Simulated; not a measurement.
# Li2O2Cu, BLYP with spin-orbit coupling: a self-consistent calculation at fixed positions

Program: an electronic-structure code (development build), plane waves with its own PAW datasets. The cell is strained, with displaced atoms. It was generated, and needn't be a real material.

## Input

Lengths are in Å, energies in eV and positions fractional. Keys for the starting density, mixing and convergence are left out.

```yaml
crystal:
  lattice:
    - [0.002338, 2.945751, 6.2e-05]
    - [3.722348, 0.00299, 0.014703]
    - [1.843472, 1.474269, -4.729785]
  atoms:
    - { symbol: Li, position: [0.746115, 0.743494, 0.539303] }
    - { symbol: Li, position: [0.286823, 0.317522, 0.427073] }
    - { symbol: O, position: [0.586327, 0.159406, 0.76421] }
    - { symbol: O, position: [0.377935, 0.823788, 0.290524] }
    - { symbol: Cu, position: [0.043008, 0.009704, 0.956755], spin: 1, spin_axis: [0.34874, 0.2789, -0.89476] }
kpoints:
  mp_grid: { grid: [6, 5, 4], shift: [0.5, 0.0, 0.0] }
magnetization:
  noncollinear: true
  spin_orbit: true
scf:
  occupations: { method: fermi_dirac }
hamiltonian:
  pseudopotentials: { kind: paw_fr }
  xc: blyp
basis:
  ecutwfc: 420
```

## Result

- Free energy: -8184.4252 eV per cell, -1636.8850 eV per atom (its zero depends on the PAW datasets)
- Energy extrapolated to zero smearing: -8184.4014 eV per cell
- Valence electrons: 37
- k-points at the start of the run: 120
- Spin: spinor wavefunctions, with every site's spin moment under 0.01 μB

Electrons near each atom are the smooth valence density's integral over a sphere (radii in Å: Li 1.40, O 0.95, Cu 1.40). The spheres may overlap, only waves up to 11 Å⁻¹ are summed, and the values aren't ionic charges.

| Atom | Electrons |
|---|---|
| Li 1 | 3.71 |
| Li 2 | 3.69 |
| O 3 | 5.86 |
| O 4 | 5.69 |
| Cu 5 | 19.76 |

Long-wave Fourier components of the smooth valence density, as its integral over the cell times exp(-iG·r), in electrons:

| h k l | d, Å | Re | Im |
|---|---|---|---|
| 0 0 1 | 4.737 | 10.9 | 4.13 |
| 0 1 0 | 3.474 | 19.2 | -0.41 |
| 0 1 1 | 3.455 | 22.5 | 2.21 |
| 1 0 0 | 2.813 | 6.19 | -4.52 |
| 1 0 1 | 2.813 | 8.55 | 0.34 |
| 0 1 -1 | 2.418 | 7.20 | -6.35 |
| 0 1 2 | 2.399 | 8.24 | 7.36 |
| 0 0 2 | 2.369 | 6.52 | 9.67 |
| 1 1 1 | 2.312 | 8.56 | -1.32 |
| 1 -1 0 | 2.308 | 8.90 | -2.74 |
| 1 0 -1 | 2.154 | 16.2 | -5.25 |
| 1 0 2 | 2.154 | 19.1 | 2.08 |
| 1 1 0 | 2.082 | 9.28 | -2.80 |
| 1 -1 1 | 2.079 | 12.0 | -0.15 |

This state isn't known to be the ground state.
